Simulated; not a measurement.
# Nb2Rh2, PBE: a self-consistent calculation at fixed positions

Program: an electronic-structure code (development build), plane waves with its own PAW datasets. The cell is strained, with displaced atoms. It was generated, and needn't be a real material.

## Input

Lengths are in Å, energies in eV and positions fractional. Keys for the starting density, mixing and convergence are left out.

```yaml
crystal:
  lattice:
    - [4.462163, -0.009166, -0.003816]
    - [-0.005717, 2.819978, -0.015547]
    - [-0.004068, -0.026573, 4.801819]
  atoms:
    - { symbol: Nb, position: [0.2471, 0.011128, 0.18075] }
    - { symbol: Nb, position: [0.750075, 0.996129, 0.816419] }
    - { symbol: Rh, position: [0.266683, 0.513858, 0.672003] }
    - { symbol: Rh, position: [0.759564, 0.48738, 0.326612] }
kpoints:
  mp_grid: { grid: [4, 6, 4], shift: [0.0, 0.5, 0.0] }
magnetization:
  spin_polarized: false
scf:
  occupations: { method: fermi_dirac }
  lower_state_search: "off"
hamiltonian:
  pseudopotentials: { kind: paw }
  xc: pbe
basis:
  ecutwfc: 420
```

## Result

- Free energy: -21911.8025 eV per cell, -5477.9506 eV per atom (its zero depends on the PAW datasets)
- Energy extrapolated to zero smearing: -21911.7410 eV per cell
- Valence electrons: 60
- k-points at the start of the run: 48
- Spin: not polarised

Electrons near each atom are the smooth valence density's integral over a sphere (radii in Å: Nb 1.40, Rh 1.40). The spheres may overlap, only waves up to 11 Å⁻¹ are summed, and the values aren't ionic charges.

| Atom | Electrons |
|---|---|
| Nb 1 | 11.59 |
| Nb 2 | 11.60 |
| Rh 3 | 16.58 |
| Rh 4 | 16.58 |

Long-wave Fourier components of the smooth valence density, as its integral over the cell times exp(-iG·r), in electrons:

| h k l | d, Å | Re | Im |
|---|---|---|---|
| 0 0 1 | 4.802 | -4.94 | 0.02 |
| 1 0 0 | 4.462 | -0.43 | 0.05 |
| 1 0 -1 | 3.272 | -6.35 | 1.75 |
| 1 0 1 | 3.266 | 6.96 | -1.85 |
| 0 1 0 | 2.820 | -7.65 | -0.21 |
| 0 1 -1 | 2.443 | 14.1 | -0.23 |
| 0 1 1 | 2.420 | 10.5 | -0.05 |
| 0 0 2 | 2.401 | -16.4 | -0.20 |
| 1 -1 0 | 2.388 | -0.47 | 0.10 |
| 1 1 0 | 2.379 | 1.40 | -0.15 |
| 2 0 0 | 2.231 | -24.3 | 2.39 |
| 1 -1 1 | 2.146 | -20.0 | 0.63 |
| 1 1 -1 | 2.141 | 19.6 | -1.28 |
| 1 -1 -1 | 2.131 | 20.9 | -0.93 |

This state isn't known to be the ground state.
